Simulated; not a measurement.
# Ni4O8Zn2, a composed functional: a self-consistent calculation at fixed positions

Program: an electronic-structure code (development build), plane waves with its own PAW datasets. The cell is a known structure type with other elements put in, at an estimated volume. It was generated, and needn't be a real material.

## Input

Lengths are in Å, energies in eV and positions fractional. Keys for the starting density, mixing and convergence are left out.

```yaml
crystal:
  lattice:
    - [0.0, 4.14323588, 4.14323588]
    - [4.14323588, 0.0, 4.14323588]
    - [4.14323588, 4.14323588, 0.0]
  atoms:
    - { symbol: Ni, position: [0.625, 0.625, 0.625] }
    - { symbol: Ni, position: [0.125, 0.625, 0.625] }
    - { symbol: Ni, position: [0.625, 0.625, 0.125] }
    - { symbol: Ni, position: [0.625, 0.125, 0.625] }
    - { symbol: O, position: [0.38, 0.38, 0.38] }
    - { symbol: O, position: [0.39, 0.87, 0.87] }
    - { symbol: O, position: [0.38, 0.38, 0.86] }
    - { symbol: O, position: [0.87, 0.39, 0.87] }
    - { symbol: O, position: [0.86, 0.38, 0.38] }
    - { symbol: O, position: [0.87, 0.87, 0.87] }
    - { symbol: O, position: [0.38, 0.86, 0.38] }
    - { symbol: O, position: [0.87, 0.87, 0.39] }
    - { symbol: Zn, position: [0.0, 0.0, 0.0] }
    - { symbol: Zn, position: [0.25, 0.25, 0.25] }
kpoints:
  mp_grid: { grid: [4, 4, 4], shift: [0.0, 0.0, 0.0] }
magnetization:
  spin_polarized: false
scf:
  occupations: { method: fermi_dirac, width: 0.0311 }
  lower_state_search: "off"
hamiltonian:
  pseudopotentials: { kind: paw }
  xc: { exchange: { b88: 0.78, slater: 0.22 }, correlation: pbe }
basis:
  ecutwfc: 420
```

## Result

- Free energy: -34408.3764 eV per cell, -2457.7412 eV per atom (its zero depends on the PAW datasets)
- Energy extrapolated to zero smearing: -34408.3596 eV per cell
- Valence electrons: 144
- k-points at the start of the run: 8
- Spin: not polarised

Electrons near each atom are the smooth valence density's integral over a sphere (radii in Å: Ni 1.38, O 0.95, Zn 1.40). The spheres may overlap, only waves up to 11 Å⁻¹ are summed, and the values aren't ionic charges.

| Atom | Electrons |
|---|---|
| Ni 1 | 17.91 |
| Ni 2 | 17.91 |
| Ni 3 | 17.91 |
| Ni 4 | 17.91 |
| O 5 | 5.60 |
| O 6 | 5.60 |
| O 7 | 5.60 |
| O 8 | 5.60 |
| O 9 | 5.60 |
| O 10 | 5.60 |
| O 11 | 5.60 |
| O 12 | 5.60 |
| Zn 13 | 12.42 |
| Zn 14 | 12.42 |

Long-wave Fourier components of the smooth valence density, as its integral over the cell times exp(-iG·r), in electrons:

| h k l | d, Å | Re | Im |
|---|---|---|---|
| 0 0 1 | 4.784 | -13.6 | 13.6 |
| 0 1 0 | 4.784 | -13.6 | 13.6 |
| 1 0 0 | 4.784 | -13.6 | 13.6 |
| 1 1 1 | 4.784 | -13.6 | -13.6 |
| 1 2 1 | 2.930 | 16.6 | 0.00 |
| 2 1 1 | 2.930 | 16.6 | 0.00 |
| 0 1 -1 | 2.930 | 16.6 | 0.00 |
| 1 0 -1 | 2.930 | 16.6 | 0.00 |
| 1 1 2 | 2.930 | 16.6 | 0.00 |
| 1 -1 0 | 2.930 | 16.6 | 0.00 |
| 0 1 2 | 2.498 | 24.5 | 24.5 |
| 0 2 1 | 2.498 | 24.5 | 24.5 |
| 1 0 2 | 2.498 | 24.5 | 24.5 |
| 1 1 -1 | 2.498 | 24.5 | -24.5 |

This state isn't known to be the ground state.
